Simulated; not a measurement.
# K4O6Pb3, a composed functional: a self-consistent calculation at fixed positions

Program: an electronic-structure code (development build), plane waves with its own PAW datasets. The cell is a crystal's, with a point defect. It was generated, and needn't be a real material.

## Input

Lengths are in Å, energies in eV and positions fractional. Keys for the starting density, mixing and convergence are left out.

```yaml
crystal:
  lattice:
    - [-4.253209, 4.257212, 4.13885]
    - [4.515325, -4.374955, 4.51871]
    - [3.901781, 4.023528, -4.256593]
  atoms:
    - { symbol: K, position: [0.042494, 0.045091, 0.047824] }
    - { symbol: K, position: [0.504694, 0.004235, 0.441951] }
    - { symbol: K, position: [0.447897, 0.496544, 0.00118] }
    - { symbol: K, position: [0.003106, 0.458355, 0.50496] }
    - { symbol: O, position: [0.263507, 0.544143, 0.302617] }
    - { symbol: O, position: [0.746848, 0.964417, 0.216331] }
    - { symbol: O, position: [0.286607, 0.249696, 0.541712] }
    - { symbol: O, position: [0.203096, 0.73661, 0.953622] }
    - { symbol: O, position: [0.544455, 0.295389, 0.267667] }
    - { symbol: O, position: [0.953446, 0.209223, 0.750908] }
    - { symbol: Pb, position: [0.504258, 0.003279, 0.984326] }
    - { symbol: Pb, position: [0.982752, 0.498328, 0.000364] }
    - { symbol: Pb, position: [0.004062, 0.988785, 0.501427] }
kpoints:
  mp_grid: { grid: [3, 3, 3], shift: [0.0, 0.5, 0.0] }
magnetization:
  spin_polarized: false
scf:
  occupations: { method: fermi_dirac }
  lower_state_search: "off"
hamiltonian:
  pseudopotentials: { kind: paw }
  xc:
    exchange: { pbe: { weight: 1.0, kappa: 0.658, mu: 0.11 } }
    correlation: { pbe: { weight: 1.0, beta: 0.0867 } }
basis:
  ecutwfc: 420
```

## Result

- Free energy: -44464.3000 eV per cell, -3420.3308 eV per atom (its zero depends on the PAW datasets)
- Energy extrapolated to zero smearing: -44464.1207 eV per cell
- Valence electrons: 114
- k-points at the start of the run: 14
- Spin: not polarised

Electrons near each atom are the smooth valence density's integral over a sphere (radii in Å: K 1.40, O 0.95, Pb 1.40). The spheres may overlap, only waves up to 11 Å⁻¹ are summed, and the values aren't ionic charges.

| Atom | Electrons |
|---|---|
| K 1 | 7.85 |
| K 2 | 7.88 |
| K 3 | 7.86 |
| K 4 | 7.88 |
| O 5 | 5.40 |
| O 6 | 5.59 |
| O 7 | 5.43 |
| O 8 | 5.53 |
| O 9 | 5.39 |
| O 10 | 5.56 |
| Pb 11 | 12.01 |
| Pb 12 | 12.06 |
| Pb 13 | 12.11 |

Long-wave Fourier components of the smooth valence density, as its integral over the cell times exp(-iG·r), in electrons:

| h k l | d, Å | Re | Im |
|---|---|---|---|
| 0 1 0 | 6.206 | 10.9 | -12.3 |
| 1 -1 0 | 6.143 | -11.8 | 11.0 |
| 0 1 -1 | 6.043 | -11.3 | 11.2 |
| 1 0 0 | 5.900 | 11.2 | -11.0 |
| 1 0 -1 | 5.846 | -11.0 | -10.9 |
| 0 0 1 | 5.653 | 9.95 | -11.3 |
| 1 1 -1 | 4.322 | -14.3 | -0.45 |
| 1 -1 -1 | 4.192 | -14.1 | 1.64 |
| 1 -1 1 | 4.128 | -13.8 | -0.82 |
| 0 2 -1 | 3.642 | 5.10 | 7.17 |
| 1 -2 0 | 3.622 | 12.5 | 8.61 |
| 1 -2 1 | 3.569 | -12.4 | -6.19 |
| 1 1 0 | 3.474 | -3.87 | 9.94 |
| 2 -1 -1 | 3.447 | -11.1 | 7.50 |

This state isn't known to be the ground state.
